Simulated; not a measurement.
# SLu, PBE: a self-consistent calculation at fixed positions

Program: an electronic-structure code (development build), plane waves with its own PAW datasets. The cell is a known structure type with other elements put in, then strained and with its atoms displaced. It was generated, and needn't be a real material.

## Input

Lengths are in Å, energies in eV and positions fractional. Keys for the starting density, mixing and convergence are left out.

```yaml
crystal:
  lattice:
    - [0.001895, 2.722459, 2.707437]
    - [2.654394, 0.010477, 2.698855]
    - [2.643345, 2.702828, 0.021526]
  atoms:
    - { symbol: S, position: [0.554334, 0.471066, 0.437527] }
    - { symbol: Lu, position: [0.945994, 0.996372, 0.01193] }
kpoints:
  mp_grid: { grid: [6, 6, 6], shift: [0.5, 0.5, 0.0] }
magnetization:
  spin_polarized: false
scf:
  occupations: { method: gaussian, width: 0.0658 }
  lower_state_search: "off"
hamiltonian:
  pseudopotentials: { kind: paw }
  xc: pbe
basis:
  ecutwfc: 420
```

## Result

- Free energy: -15637.5831 eV per cell, -7818.7916 eV per atom (its zero depends on the PAW datasets)
- Energy extrapolated to zero smearing: -15637.5819 eV per cell
- Valence electrons: 31
- k-points at the start of the run: 108
- Spin: not polarised

Electrons near each atom are the smooth valence density's integral over a sphere (radii in Å: S 1.32, Lu 1.40). The spheres may overlap, only waves up to 11 Å⁻¹ are summed, and the values aren't ionic charges.

| Atom | Electrons |
|---|---|
| S 1 | 5.65 |
| Lu 2 | 23.15 |

Long-wave Fourier components of the smooth valence density, as the integral over the cell of the density times exp(-iG·r), in electrons:

| h k l | d, Å | Re | Im |
|---|---|---|---|
| 1 1 1 | 3.110 | 14.1 | 4.32 |
| 1 0 0 | 3.107 | 13.9 | 6.86 |
| 0 1 0 | 3.094 | 14.7 | -0.13 |
| 0 0 1 | 3.077 | 14.9 | -2.42 |
| 1 0 1 | 2.707 | 17.8 | 4.34 |
| 1 1 0 | 2.692 | 17.1 | 5.36 |
| 0 1 1 | 2.648 | 17.6 | 0.29 |
| 2 1 1 | 1.920 | 10.4 | 6.95 |
| 0 1 -1 | 1.898 | 12.4 | 1.01 |
| 1 -1 0 | 1.896 | 11.8 | 3.34 |
| 1 2 1 | 1.892 | 11.7 | 3.84 |
| 1 1 2 | 1.890 | 12.0 | 2.85 |
| 1 0 -1 | 1.883 | 11.2 | 4.29 |
| 2 0 1 | 1.634 | 7.96 | 5.64 |

This state isn't known to be the ground state.
